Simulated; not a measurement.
# Ga2Si2O6, PBEsol with spin-orbit coupling: a self-consistent calculation at fixed positions

Program: an electronic-structure code (development build), plane waves with its own PAW datasets. The cell is a known structure type with other elements put in, at an estimated volume. It was generated, and needn't be a real material.

## Input

Lengths are in Å, energies in eV and positions fractional. Keys for the starting density, mixing and convergence are left out.

```yaml
crystal:
  lattice:
    - [2.447049, 4.238406, 0.0]
    - [-2.447049, 4.238406, 0.0]
    - [0.0, -2.825604, 5.067704]
  atoms:
    - { symbol: Ga, position: [0.0, 0.0, 0.0] }
    - { symbol: Ga, position: [0.5, 0.5, 0.5] }
    - { symbol: Si, position: [0.25, 0.25, 0.75] }
    - { symbol: Si, position: [0.75, 0.75, 0.25] }
    - { symbol: O, position: [0.55172, 0.94828, 0.75] }
    - { symbol: O, position: [0.25, 0.55172, 0.75] }
    - { symbol: O, position: [0.94828, 0.25, 0.75] }
    - { symbol: O, position: [0.44828, 0.05172, 0.25] }
    - { symbol: O, position: [0.75, 0.44828, 0.25] }
    - { symbol: O, position: [0.05172, 0.75, 0.25] }
kpoints:
  mp_grid: { grid: [5, 5, 4], shift: [0.5, 0.5, 0.5] }
magnetization:
  noncollinear: true
  spin_orbit: true
scf:
  occupations: { method: gaussian, width: 0.0877 }
hamiltonian:
  pseudopotentials: { kind: paw_fr }
  xc: pbesol
basis:
  ecutwfc: 420
```

## Result

- Free energy: -12093.8157 eV per cell, -1209.3816 eV per atom (its zero depends on the PAW datasets)
- Energy extrapolated to zero smearing: -12093.8050 eV per cell
- Valence electrons: 70
- k-points at the start of the run: 30
- Spin: spinor wavefunctions, with every site's spin moment under 0.01 μB

Electrons near each atom are the smooth valence density's integral over a sphere (radii in Å: Ga 1.40, Si 1.40, O 0.95). The spheres may overlap, only waves up to 11 Å⁻¹ are summed, and the values aren't ionic charges.

| Atom | Electrons |
|---|---|
| Ga 1 | 12.21 |
| Ga 2 | 12.21 |
| Si 3 | 8.46 |
| Si 4 | 8.46 |
| O 5 | 5.92 |
| O 6 | 5.92 |
| O 7 | 5.92 |
| O 8 | 5.92 |
| O 9 | 5.92 |
| O 10 | 5.92 |

Long-wave Fourier components of the smooth valence density, as its integral over the cell times exp(-iG·r), in electrons:

| h k l | d, Å | Re | Im |
|---|---|---|---|
| 0 1 -1 | 3.702 | 13.2 | 0.00 |
| 1 0 -1 | 3.702 | 13.2 | 0.00 |
| 1 1 0 | 3.702 | 13.2 | 0.00 |
| 1 1 -2 | 2.830 | 22.4 | 0.00 |
| 0 1 1 | 2.830 | 22.4 | 0.00 |
| 1 0 1 | 2.830 | 22.4 | 0.00 |
| 0 0 2 | 2.534 | -8.81 | 0.00 |
| 1 2 -1 | 2.447 | 5.77 | 0.00 |
| 1 -1 0 | 2.447 | 5.77 | 0.00 |
| 2 1 -1 | 2.447 | 5.77 | 0.00 |
| 1 2 0 | 2.204 | -17.3 | 0.00 |
| 1 2 -2 | 2.204 | 17.3 | 0.00 |
| 1 -1 1 | 2.204 | -17.3 | 0.00 |
| 1 -1 -1 | 2.204 | 17.3 | 0.00 |

This state isn't known to be the ground state.
